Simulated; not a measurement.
# Ir15Hf5, PBE: a self-consistent calculation at fixed positions

Program: an electronic-structure code (development build), plane waves with its own PAW datasets. The cell is a slab in vacuum. It was generated, and needn't be a real material.

## Input

Lengths are in Å, energies in eV and positions fractional. Keys for the starting density, mixing and convergence are left out.

```yaml
crystal:
  lattice:
    - [3.782282, 0.0, 0.0]
    - [0.042768, 3.944851, 0.0]
    - [0.0, 0.0, 31.646926]
  atoms:
    - { symbol: Ir, position: [0.509186, 0.553357, 0.091604] }
    - { symbol: Ir, position: [0.551206, 0.60201, 0.210094] }
    - { symbol: Ir, position: [0.529599, 0.635752, 0.327069] }
    - { symbol: Ir, position: [0.564098, 0.70968, 0.446109] }
    - { symbol: Ir, position: [0.538298, 0.742666, 0.567714] }
    - { symbol: Ir, position: [0.006244, 0.490758, 0.029782] }
    - { symbol: Ir, position: [0.023533, 0.552175, 0.148893] }
    - { symbol: Ir, position: [0.046809, 0.622972, 0.269189] }
    - { symbol: Ir, position: [0.047562, 0.637285, 0.384285] }
    - { symbol: Ir, position: [0.039351, 0.699232, 0.509301] }
    - { symbol: Ir, position: [0.513361, 0.999249, 0.026118] }
    - { symbol: Ir, position: [0.523501, 0.060247, 0.149497] }
    - { symbol: Ir, position: [0.539247, 0.094608, 0.269269] }
    - { symbol: Ir, position: [0.570059, 0.14863, 0.387104] }
    - { symbol: Ir, position: [0.563637, 0.173761, 0.505982] }
    - { symbol: Hf, position: [0.999222, 0.006816, 0.092082] }
    - { symbol: Hf, position: [0.019098, 0.09579, 0.210325] }
    - { symbol: Hf, position: [0.023709, 0.160193, 0.324576] }
    - { symbol: Hf, position: [0.041133, 0.225485, 0.446186] }
    - { symbol: Hf, position: [0.033083, 0.265424, 0.563456] }
kpoints:
  mp_grid: { grid: [5, 5, 1], shift: [0.5, 0.0, 0.0] }
magnetization:
  spin_polarized: false
scf:
  occupations: { method: fermi_dirac }
  lower_state_search: "off"
hamiltonian:
  pseudopotentials: { kind: paw }
  xc: pbe
basis:
  ecutwfc: 420
```

## Result

- Free energy: -257640.8833 eV per cell, -12882.0442 eV per atom (its zero depends on the PAW datasets)
- Energy extrapolated to zero smearing: -257640.6391 eV per cell
- Valence electrons: 385
- k-points at the start of the run: 13
- Spin: not polarised

Electrons near each atom are the smooth valence density's integral over a sphere (radii in Å: Ir 1.40, Hf 1.40). The spheres may overlap, only waves up to 11 Å⁻¹ are summed, and the values aren't ionic charges.

| Atom | Electrons |
|---|---|
| Ir 1 | 16.38 |
| Ir 2 | 16.43 |
| Ir 3 | 16.52 |
| Ir 4 | 16.38 |
| Ir 5 | 16.16 |
| Ir 6 | 15.94 |
| Ir 7 | 16.47 |
| Ir 8 | 16.55 |
| Ir 9 | 16.44 |
| Ir 10 | 16.48 |
| Ir 11 | 15.88 |
| Ir 12 | 16.46 |
| Ir 13 | 16.56 |
| Ir 14 | 16.43 |
| Ir 15 | 16.46 |
| Hf 16 | 24.65 |
| Hf 17 | 24.66 |
| Hf 18 | 24.80 |
| Hf 19 | 24.65 |
| Hf 20 | 24.45 |

Long-wave Fourier components of the smooth valence density, as its integral over the cell times exp(-iG·r), in electrons:

| h k l | d, Å | Re | Im |
|---|---|---|---|
| 0 0 1 | 31.647 | -62.7 | -187 |
| 0 0 2 | 15.823 | 43.7 | -34.3 |
| 0 0 3 | 10.549 | -34.9 | -19.6 |
| 0 0 4 | 7.912 | 14.3 | -49.0 |
| 0 0 5 | 6.329 | -6.14 | 4.13 |
| 0 0 6 | 5.274 | -15.6 | -27.2 |
| 0 0 7 | 4.521 | 17.0 | -8.35 |
| 0 0 8 | 3.956 | -33.8 | 10.2 |
| 0 1 0 | 3.945 | 18.0 | -24.0 |
| 0 1 1 | 3.915 | -0.37 | 3.37 |
| 0 1 -1 | 3.915 | 17.2 | 33.9 |
| 0 1 2 | 3.828 | 1.62 | -11.0 |
| 0 1 -2 | 3.828 | -12.3 | 2.71 |
| 1 0 0 | 3.782 | 41.2 | 3.26 |

This state isn't known to be the ground state.
